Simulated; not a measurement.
# Mn2Se2, PBE +U: a self-consistent calculation at fixed positions

Program: an electronic-structure code (development build), plane waves with its own PAW datasets. The cell is a known structure type with other elements put in, at an estimated volume. It was generated, and needn't be a real material.

## Input

Lengths are in Å, energies in eV and positions fractional. Keys for the starting density, mixing and convergence are left out.

```yaml
crystal:
  lattice:
    - [2.80844072, 2.80844072, 0.0]
    - [-2.80844072, 2.80844072, 0.0]
    - [0.0, 0.0, 5.61688144]
  atoms:
    - { symbol: Mn, position: [0.0, 0.0, 0.0], spin: 4.5 }
    - { symbol: Mn, position: [0.5, 0.5, 0.5], spin: -4.5 }
    - { symbol: Se, position: [0.0, 0.0, 0.5] }
    - { symbol: Se, position: [0.5, 0.5, 0.0] }
kpoints:
  mp_grid: { grid: [5, 5, 3], shift: [0.5, 0.5, 0.0] }
magnetization:
  spin_polarized: true
scf:
  occupations: { method: gaussian, width: 0.0239 }
hamiltonian:
  pseudopotentials: { kind: paw }
  xc: pbe
  hubbard:
    sites: [{ species: Mn, l: d, u_eff: 3.12 }]
    projectors: all-electron-ortho-atomic
basis:
  ecutwfc: 420
```

## Result

- Free energy: -18735.9698 eV per cell, -4683.9924 eV per atom (its zero depends on the PAW datasets)
- Energy extrapolated to zero smearing: -18735.9698 eV per cell
- Valence electrons: 62
- k-points at the start of the run: 12
- Spin: collinear
- Total spin moment of the cell: about 0.0 μB

Electrons near each atom are the smooth valence density's integral over a sphere (radii in Å: Mn 1.40, Se 1.40). The spheres may overlap, only waves up to 11 Å⁻¹ are summed, and the values aren't ionic charges. The spin moments are the program's own, from other spheres that don't overlap.

| Atom | Electrons | Spin moment, μB |
|---|---|---|
| Mn 1 | 13.69 | 4.59 |
| Mn 2 | 13.69 | -4.59 |
| Se 3 | 15.05 | -0.02 |
| Se 4 | 15.05 | 0.02 |

Long-wave Fourier components of the smooth valence density, as its integral over the cell times exp(-iG·r), in electrons:

| h k l | d, Å | Re | Im |
|---|---|---|---|
| 0 1 1 | 3.243 | -1.52 | 0.00 |
| 0 1 -1 | 3.243 | -1.52 | 0.00 |
| 1 0 1 | 3.243 | -1.52 | 0.00 |
| 1 0 -1 | 3.243 | -1.52 | 0.00 |
| 0 0 2 | 2.808 | 40.5 | 0.00 |
| 1 1 0 | 2.808 | 40.5 | 0.00 |
| 1 -1 0 | 2.808 | 40.5 | 0.00 |
| 0 2 0 | 1.986 | 30.4 | 0.00 |
| 1 1 2 | 1.986 | 30.4 | 0.00 |
| 1 1 -2 | 1.986 | 30.4 | 0.00 |
| 1 -1 2 | 1.986 | 30.4 | 0.00 |
| 1 -1 -2 | 1.986 | 30.4 | 0.00 |
| 2 0 0 | 1.986 | 30.4 | 0.00 |
| 0 1 3 | 1.694 | -0.30 | 0.00 |

This state isn't known to be the ground state.
